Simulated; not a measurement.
# SMn, r2SCAN: a self-consistent calculation at fixed positions

Program: an electronic-structure code (development build), plane waves with its own PAW datasets. The cell is a known structure type with other elements put in, at an estimated volume. It was generated, and needn't be a real material.

## Input

Lengths are in Å, energies in eV and positions fractional. Keys for the starting density, mixing and convergence are left out.

```yaml
crystal:
  lattice:
    - [0.0, 2.732309, 2.732309]
    - [2.732309, 0.0, 2.732309]
    - [2.732309, 2.732309, 0.0]
  atoms:
    - { symbol: S, position: [0.25, 0.25, 0.25] }
    - { symbol: Mn, position: [0.0, 0.0, 0.0] }
kpoints:
  mp_grid: { grid: [6, 6, 6], shift: [0.0, 0.0, 0.0] }
magnetization:
  spin_polarized: false
scf:
  occupations: { method: fermi_dirac }
  lower_state_search: "off"
hamiltonian:
  pseudopotentials: { kind: paw }
  xc: r2scan
basis:
  ecutwfc: 500
```

## Result

- Free energy: -4809.3544 eV per cell, -2404.6772 eV per atom (its zero depends on the PAW datasets)
- Energy extrapolated to zero smearing: -4809.3183 eV per cell
- Valence electrons: 21
- k-points at the start of the run: 16
- Spin: not polarised

Electrons near each atom are the smooth valence density's integral over a sphere (radii in Å: S 1.32, Mn 1.40). The spheres may overlap, only waves up to 11 Å⁻¹ are summed, and the values aren't ionic charges.

| Atom | Electrons |
|---|---|
| S 1 | 5.43 |
| Mn 2 | 14.38 |

Long-wave Fourier components of the smooth valence density, as its integral over the cell times exp(-iG·r), in electrons:

| h k l | d, Å | Re | Im |
|---|---|---|---|
| 0 1 0 | 3.155 | 10.7 | -2.84 |
| 1 0 0 | 3.155 | 10.7 | -2.84 |
| 1 1 1 | 3.155 | 10.7 | 2.84 |
| 0 0 1 | 3.155 | 10.7 | -2.84 |
| 0 1 1 | 2.732 | 7.64 | 0.00 |
| 1 0 1 | 2.732 | 7.64 | 0.00 |
| 1 1 0 | 2.732 | 7.64 | 0.00 |
| 1 2 1 | 1.932 | 7.90 | 0.00 |
| 1 -1 0 | 1.932 | 7.90 | 0.00 |
| 2 1 1 | 1.932 | 7.90 | 0.00 |
| 0 1 -1 | 1.932 | 7.90 | 0.00 |
| 1 0 -1 | 1.932 | 7.90 | 0.00 |
| 1 1 2 | 1.932 | 7.90 | 0.00 |
| 0 2 1 | 1.648 | 5.99 | 0.09 |

This state isn't known to be the ground state.
